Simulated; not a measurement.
# VCo2Yb, a composed functional: a self-consistent calculation at fixed positions

Program: an electronic-structure code (development build), plane waves with its own PAW datasets. The cell is a known structure type with other elements put in, then strained and with its atoms displaced. It was generated, and needn't be a real material.

## Input

Lengths are in Å, energies in eV and positions fractional. Keys for the starting density, mixing and convergence are left out.

```yaml
crystal:
  lattice:
    - [-0.013292, 2.868176, 3.054056]
    - [2.926424, -0.005854, 3.046618]
    - [2.95513, 2.889445, -0.034561]
  atoms:
    - { symbol: V, position: [0.458609, 0.522251, 0.518805] }
    - { symbol: Co, position: [0.280937, 0.265354, 0.230476] }
    - { symbol: Co, position: [0.745639, 0.767458, 0.745323] }
    - { symbol: Yb, position: [0.978398, 0.017816, 0.990043] }
kpoints:
  mp_grid: { grid: [3, 3, 3], shift: [0, 0, 0] }
magnetization:
  spin_polarized: false
scf:
  occupations: { method: cold, width: 0.2453 }
hamiltonian:
  pseudopotentials: { kind: paw }
  xc:
    exchange: pbe
    correlation: pbe
    exx: { coeff: 0.177, omega: 0.176 }
basis:
  ecutwfc: 420
```

## Result

The hybrid ran on the mesh above. Its free energy and density were then corrected to a 5×5×5 mesh, by adding the change that a PBE run showed between the two meshes.

- Free energy: -26951.4577 eV per cell, -6737.8644 eV per atom (its zero depends on the PAW datasets)
- Valence electrons: 71
- k-points at the start of the run: 14
- Spin: not polarised

Electrons near each atom are the smooth valence density's integral over a sphere (radii in Å: V 1.40, Co 1.39, Yb 1.40). The spheres may overlap, only waves up to 11 Å⁻¹ are summed, and the values aren't ionic charges.

| Atom | Electrons |
|---|---|
| V 1 | 12.41 |
| Co 2 | 17.10 |
| Co 3 | 17.07 |
| Yb 4 | 22.84 |

Long-wave Fourier components of the smooth valence density, as its integral over the cell times exp(-iG·r), in electrons:

| h k l | d, Å | Re | Im |
|---|---|---|---|
| 0 0 1 | 3.453 | 10.0 | 2.30 |
| 1 0 0 | 3.420 | 5.87 | 0.30 |
| 0 1 0 | 3.409 | 8.86 | -0.74 |
| 1 1 1 | 3.401 | 10.2 | 1.33 |
| 1 1 0 | 3.067 | 0.05 | 6.18 |
| 0 1 1 | 2.947 | -0.86 | -2.24 |
| 1 0 1 | 2.882 | -1.02 | 4.51 |
| 1 0 -1 | 2.140 | 38.1 | 0.00 |
| 1 2 1 | 2.111 | 37.9 | -5.38 |
| 0 1 -1 | 2.110 | 38.0 | -5.87 |
| 2 1 1 | 2.091 | 37.0 | 0.49 |
| 1 1 2 | 2.066 | 37.6 | 0.47 |
| 1 -1 0 | 2.055 | 36.6 | 5.63 |
| 1 1 -1 | 1.845 | 3.31 | -0.93 |

This state isn't known to be the ground state.
